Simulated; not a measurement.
# Pb2Ti2F6, r2SCAN: a self-consistent calculation at fixed positions

Program: an electronic-structure code (development build), plane waves with its own PAW datasets. The cell is a known structure type with other elements put in, at an estimated volume. It was generated, and needn't be a real material.

## Input

Lengths are in Å, energies in eV and positions fractional. Keys for the starting density, mixing and convergence are left out.

```yaml
crystal:
  lattice:
    - [4.11968544, 4.11968544, 0.0]
    - [4.11968544, -4.11968544, 0.0]
    - [0.0, 0.0, 4.18830722]
  atoms:
    - { symbol: Pb, position: [0.0, 0.0, 0.0] }
    - { symbol: Pb, position: [0.5, 0.5, 0.0] }
    - { symbol: Ti, position: [0.0, 0.5, 0.523] }
    - { symbol: Ti, position: [0.5, 0.0, 0.523] }
    - { symbol: F, position: [0.0, 0.5, 0.061] }
    - { symbol: F, position: [0.5, 0.0, 0.061] }
    - { symbol: F, position: [0.25, 0.25, 0.563] }
    - { symbol: F, position: [0.75, 0.75, 0.563] }
    - { symbol: F, position: [0.25, 0.75, 0.563] }
    - { symbol: F, position: [0.75, 0.25, 0.563] }
kpoints:
  mp_grid: { grid: [3, 3, 4], shift: [0.5, 0.5, 0.0] }
magnetization:
  spin_polarized: true
scf:
  occupations: { method: fermi_dirac }
hamiltonian:
  pseudopotentials: { kind: paw }
  xc: r2scan
basis:
  ecutwfc: 500
```

## Result

- Free energy: -33714.5578 eV per cell, -3371.4558 eV per atom (its zero depends on the PAW datasets)
- Energy extrapolated to zero smearing: -33714.4526 eV per cell
- Valence electrons: 94
- k-points at the start of the run: 19 (the crystal's symmetry wasn't imposed)
- Spin: collinear
- Total spin moment of the cell: about 4.1 μB

Electrons near each atom are the smooth valence density's integral over a sphere (radii in Å: Pb 1.40, Ti 1.40, F 0.96). The spheres may overlap, only waves up to 11 Å⁻¹ are summed, and the values aren't ionic charges. The spin moments are the program's own, from other spheres that don't overlap.

| Atom | Electrons | Spin moment, μB |
|---|---|---|
| Pb 1 | 11.87 | 0.07 |
| Pb 2 | 11.87 | 0.07 |
| Ti 3 | 11.26 | 1.14 |
| Ti 4 | 11.26 | 1.14 |
| F 5 | 6.77 | 0.03 |
| F 6 | 6.77 | 0.03 |
| F 7 | 6.77 | 0.04 |
| F 8 | 6.77 | 0.04 |
| F 9 | 6.77 | 0.04 |
| F 10 | 6.77 | 0.04 |

Long-wave Fourier components of the smooth valence density, as its integral over the cell times exp(-iG·r), in electrons:

| h k l | d, Å | Re | Im |
|---|---|---|---|
| 0 0 1 | 4.188 | -9.54 | 7.41 |
| 1 1 0 | 4.120 | -10.8 | 0.00 |
| 1 -1 0 | 4.120 | -10.8 | 0.00 |
| 0 1 1 | 3.401 | -0.07 | 0.02 |
| 0 1 -1 | 3.401 | 0.07 | 0.02 |
| 1 1 1 | 2.937 | 18.8 | 1.98 |
| 1 1 -1 | 2.937 | 18.8 | -1.98 |
| 1 -1 1 | 2.937 | 18.8 | 1.98 |
| 1 -1 -1 | 2.937 | 18.8 | -1.98 |
| 0 2 0 | 2.913 | 18.0 | 0.00 |
| 2 0 0 | 2.913 | 17.9 | 0.00 |
| 0 2 1 | 2.392 | 25.6 | -9.13 |
| 0 2 -1 | 2.392 | 25.6 | 9.13 |
| 2 0 1 | 2.392 | 25.7 | -9.15 |

This state isn't known to be the ground state.
